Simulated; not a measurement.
# YbS2Rb, PBE: a self-consistent calculation at fixed positions

Program: an electronic-structure code (development build), plane waves with its own PAW datasets. The cell is a known structure type with other elements put in, at an estimated volume. It was generated, and needn't be a real material.

## Input

Lengths are in Å, energies in eV and positions fractional. Keys for the starting density, mixing and convergence are left out.

```yaml
crystal:
  lattice:
    - [2.029738, 3.515605, 0.0]
    - [-2.029738, 3.515605, 0.0]
    - [0.0, -2.343737, 7.657066]
  atoms:
    - { symbol: Yb, position: [0.5, 0.5, 0.5] }
    - { symbol: S, position: [0.2309, 0.2309, 0.6927] }
    - { symbol: S, position: [0.7691, 0.7691, 0.3073] }
    - { symbol: Rb, position: [0.0, 0.0, 0.0] }
kpoints:
  mp_grid: { grid: [5, 5, 3], shift: [0.0, 0.0, 0.5] }
magnetization:
  spin_polarized: false
scf:
  occupations: { method: fermi_dirac }
  lower_state_search: "off"
hamiltonian:
  pseudopotentials: { kind: paw }
  xc: pbe
basis:
  ecutwfc: 420
```

## Result

- Free energy: -18872.8472 eV per cell, -4718.2118 eV per atom (its zero depends on the PAW datasets)
- Energy extrapolated to zero smearing: -18872.7423 eV per cell
- Valence electrons: 45
- k-points at the start of the run: 24
- Spin: not polarised

Electrons near each atom are the smooth valence density's integral over a sphere (radii in Å: Yb 1.40, S 1.32, Rb 1.40). The spheres may overlap, only waves up to 11 Å⁻¹ are summed, and the values aren't ionic charges.

| Atom | Electrons |
|---|---|
| Yb 1 | 21.95 |
| S 2 | 5.33 |
| S 3 | 5.33 |
| Rb 4 | 7.48 |

Long-wave Fourier components of the smooth valence density, as the integral over the cell of the density times exp(-iG·r), in electrons:

| h k l | d, Å | Re | Im |
|---|---|---|---|
| 0 0 1 | 7.657 | -18.3 | 0.00 |
| 0 0 2 | 3.829 | 18.2 | 0.00 |
| 0 1 0 | 3.475 | -11.9 | 0.00 |
| 1 0 0 | 3.475 | -11.9 | 0.00 |
| 1 1 -1 | 3.475 | -11.9 | 0.00 |
| 0 1 -1 | 3.362 | 15.9 | 0.00 |
| 1 0 -1 | 3.362 | 15.9 | 0.00 |
| 1 1 0 | 3.362 | 15.9 | 0.00 |
| 0 1 1 | 2.998 | 25.3 | 0.00 |
| 1 0 1 | 2.998 | 25.3 | 0.00 |
| 1 1 -2 | 2.998 | 25.3 | 0.00 |
| 0 1 -2 | 2.792 | -9.25 | 0.00 |
| 1 0 -2 | 2.792 | -9.25 | 0.00 |
| 1 1 1 | 2.792 | -9.25 | 0.00 |

This state isn't known to be the ground state.
